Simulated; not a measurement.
# BaYb2NiO5, a composed functional: a self-consistent calculation at fixed positions

Program: an electronic-structure code (development build), plane waves with its own PAW datasets. The cell is strained, with displaced atoms. It was generated, and needn't be a real material.

## Input

Lengths are in Å, energies in eV and positions fractional. Keys for the starting density, mixing and convergence are left out.

```yaml
crystal:
  lattice:
    - [0.075439, 5.519918, 0.059785]
    - [3.704891, 0.049504, -0.025645]
    - [1.927966, 2.726882, -5.44022]
  atoms:
    - { symbol: Ba, position: [0.46551, 0.505691, 0.026737] }
    - { symbol: Yb, position: [0.19623, 0.705292, 0.611421] }
    - { symbol: Yb, position: [0.78867, 0.258249, 0.398599] }
    - { symbol: Ni, position: [0.989628, 0.978689, 0.004551] }
    - { symbol: O, position: [0.38086, 0.134717, 0.712012] }
    - { symbol: O, position: [0.882722, 0.170329, 0.697451] }
    - { symbol: O, position: [0.590272, 0.859666, 0.29823] }
    - { symbol: O, position: [0.089221, 0.889285, 0.276659] }
    - { symbol: O, position: [0.97004, 0.512453, 0.997129] }
kpoints:
  mp_grid: { grid: [4, 5, 4], shift: [0.0, 0.0, 0.0] }
magnetization:
  spin_polarized: false
scf:
  occupations: { method: tetrahedron }
  lower_state_search: "off"
hamiltonian:
  pseudopotentials: { kind: paw }
  xc:
    exchange: { pbe: { weight: 1.0, kappa: 0.46, mu: 0.1782 } }
    correlation: lda
basis:
  ecutwfc: 420
```

## Result

- Free energy: -42291.9294 eV per cell, -4699.1033 eV per atom (its zero depends on the PAW datasets)
- Valence electrons: 106
- k-points at the start of the run: 42
- Spin: not polarised

Electrons near each atom are the smooth valence density's integral over a sphere (radii in Å: Ba 1.40, Yb 1.40, Ni 1.38, O 0.95). The spheres may overlap, only waves up to 11 Å⁻¹ are summed, and the values aren't ionic charges.

| Atom | Electrons |
|---|---|
| Ba 1 | 7.48 |
| Yb 2 | 22.36 |
| Yb 3 | 22.46 |
| Ni 4 | 18.50 |
| O 5 | 5.71 |
| O 6 | 5.69 |
| O 7 | 5.72 |
| O 8 | 5.74 |
| O 9 | 5.90 |

Long-wave Fourier components of the smooth valence density, as its integral over the cell times exp(-iG·r), in electrons:

| h k l | d, Å | Re | Im |
|---|---|---|---|
| 0 0 1 | 5.456 | -9.81 | -0.61 |
| 1 0 0 | 4.967 | 26.7 | 1.23 |
| 1 0 1 | 4.881 | 30.1 | 0.70 |
| 0 1 1 | 3.522 | -0.71 | 0.60 |
| 0 1 0 | 3.492 | 11.7 | 0.72 |
| 1 1 1 | 3.115 | -19.6 | -2.45 |
| 1 0 -1 | 3.067 | -12.4 | -1.89 |
| 1 -1 0 | 3.037 | -20.5 | 0.99 |
| 1 0 2 | 3.007 | -14.4 | 1.10 |
| 2 0 1 | 2.759 | 33.8 | 2.21 |
| 0 0 2 | 2.728 | 12.3 | -2.73 |
| 1 1 0 | 2.705 | 38.4 | 5.30 |
| 1 1 2 | 2.705 | 30.7 | 2.53 |
| 1 -1 -1 | 2.681 | 32.7 | -0.48 |

This state isn't known to be the ground state.
